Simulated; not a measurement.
# Ni4Cr8S16Be, PBE: a self-consistent calculation at fixed positions

Program: an electronic-structure code (development build), plane waves with its own PAW datasets. The cell is a crystal's, with a point defect. It was generated, and needn't be a real material.

## Input

Lengths are in Å, energies in eV and positions fractional. Keys for the starting density, mixing and convergence are left out.

```yaml
crystal:
  lattice:
    - [-0.026219, 6.870826, -0.044829]
    - [8.957021, 1.719661, -5.563323]
    - [-2.876217, 1.765199, -5.5911]
  atoms:
    - { symbol: Ni, position: [0.263539, 0.266692, 0.751245] }
    - { symbol: Ni, position: [0.265162, 0.761261, 0.236736] }
    - { symbol: Ni, position: [0.771859, 0.252035, 0.762445] }
    - { symbol: Ni, position: [0.770559, 0.74331, 0.230922] }
    - { symbol: Cr, position: [0.112457, 0.383187, 0.134651] }
    - { symbol: Cr, position: [0.131671, 0.875327, 0.601319] }
    - { symbol: Cr, position: [0.612649, 0.386991, 0.119415] }
    - { symbol: Cr, position: [0.629479, 0.89734, 0.618821] }
    - { symbol: Cr, position: [0.374495, 0.123066, 0.349061] }
    - { symbol: Cr, position: [0.395647, 0.631105, 0.876881] }
    - { symbol: Cr, position: [0.879656, 0.11802, 0.365004] }
    - { symbol: Cr, position: [0.894784, 0.601624, 0.854679] }
    - { symbol: S, position: [0.422371, 0.225276, 0.978126] }
    - { symbol: S, position: [0.409978, 0.74913, 0.512618] }
    - { symbol: S, position: [0.915681, 0.258486, 0.009406] }
    - { symbol: S, position: [0.942681, 0.752984, 0.530989] }
    - { symbol: S, position: [0.075249, 0.255936, 0.480755] }
    - { symbol: S, position: [0.085128, 0.771815, 0.007108] }
    - { symbol: S, position: [0.564856, 0.245075, 0.482674] }
    - { symbol: S, position: [0.538922, 0.779423, 0.952859] }
    - { symbol: S, position: [0.179876, 0.468027, 0.754856] }
    - { symbol: S, position: [0.207816, 0.969398, 0.294008] }
    - { symbol: S, position: [0.725502, 0.465165, 0.72111] }
    - { symbol: S, position: [0.699776, 0.962437, 0.23383] }
    - { symbol: S, position: [0.313124, 0.01457, 0.73349] }
    - { symbol: S, position: [0.314917, 0.537797, 0.204934] }
    - { symbol: S, position: [0.806625, 0.019159, 0.741595] }
    - { symbol: S, position: [0.821773, 0.533974, 0.236898] }
    - { symbol: Be, position: [0.546593, 0.002573, 0.040319] }
kpoints:
  mp_grid: { grid: [3, 2, 3], shift: [0.0, 0.5, 0.5] }
magnetization:
  spin_polarized: false
scf:
  occupations: { method: fermi_dirac }
  lower_state_search: "off"
hamiltonian:
  pseudopotentials: { kind: paw }
  xc: pbe
basis:
  ecutwfc: 420
```

## Result

- Free energy: -64913.0600 eV per cell, -2238.3814 eV per atom (its zero depends on the PAW datasets)
- Energy extrapolated to zero smearing: -64912.4129 eV per cell
- Valence electrons: 282
- k-points at the start of the run: 9
- Spin: not polarised

Electrons near each atom are the smooth valence density's integral over a sphere (radii in Å: Ni 1.38, Cr 1.40, S 1.32, Be 1.31). The spheres may overlap, only waves up to 11 Å⁻¹ are summed, and the values aren't ionic charges.

| Atom | Electrons |
|---|---|
| Ni 1 | 18.13 |
| Ni 2 | 18.16 |
| Ni 3 | 17.93 |
| Ni 4 | 17.72 |
| Cr 5 | 13.38 |
| Cr 6 | 14.12 |
| Cr 7 | 13.27 |
| Cr 8 | 13.63 |
| Cr 9 | 13.59 |
| Cr 10 | 13.59 |
| Cr 11 | 13.28 |
| Cr 12 | 13.35 |
| S 13 | 5.58 |
| S 14 | 5.52 |
| S 15 | 5.58 |
| S 16 | 5.53 |
| S 17 | 5.45 |
| S 18 | 5.45 |
| S 19 | 5.42 |
| S 20 | 5.55 |
| S 21 | 5.48 |
| S 22 | 5.69 |
| S 23 | 5.31 |
| S 24 | 5.58 |
| S 25 | 5.34 |
| S 26 | 5.46 |
| S 27 | 5.47 |
| S 28 | 5.39 |
| Be 29 | 2.32 |

Long-wave Fourier components of the smooth valence density, as the integral over the cell of the density times exp(-iG·r), in electrons:

| h k l | d, Å | Re | Im |
|---|---|---|---|
| 0 1 0 | 10.510 | 2.50 | 0.52 |
| 1 0 0 | 6.542 | 0.98 | -2.14 |
| 0 0 1 | 6.254 | 4.71 | -0.96 |
| 1 1 0 | 5.921 | -2.25 | -2.39 |
| 0 1 1 | 5.573 | -26.9 | -4.78 |
| 1 0 1 | 5.267 | -7.81 | 1.99 |
| 0 2 0 | 5.255 | -54.5 | 8.37 |
| 1 -1 0 | 5.247 | -9.52 | 0.09 |
| 0 1 -1 | 5.196 | -70.3 | 4.54 |
| 1 1 1 | 5.077 | -2.09 | -2.70 |
| 1 -1 1 | 4.410 | -7.64 | 0.88 |
| 1 2 0 | 4.395 | 5.08 | 9.30 |
| 0 2 1 | 4.191 | -7.02 | -1.09 |
| 1 2 1 | 4.095 | -2.94 | 2.56 |

This state isn't known to be the ground state. Spin polarisation was switched off, and a magnetic state may lie much lower.
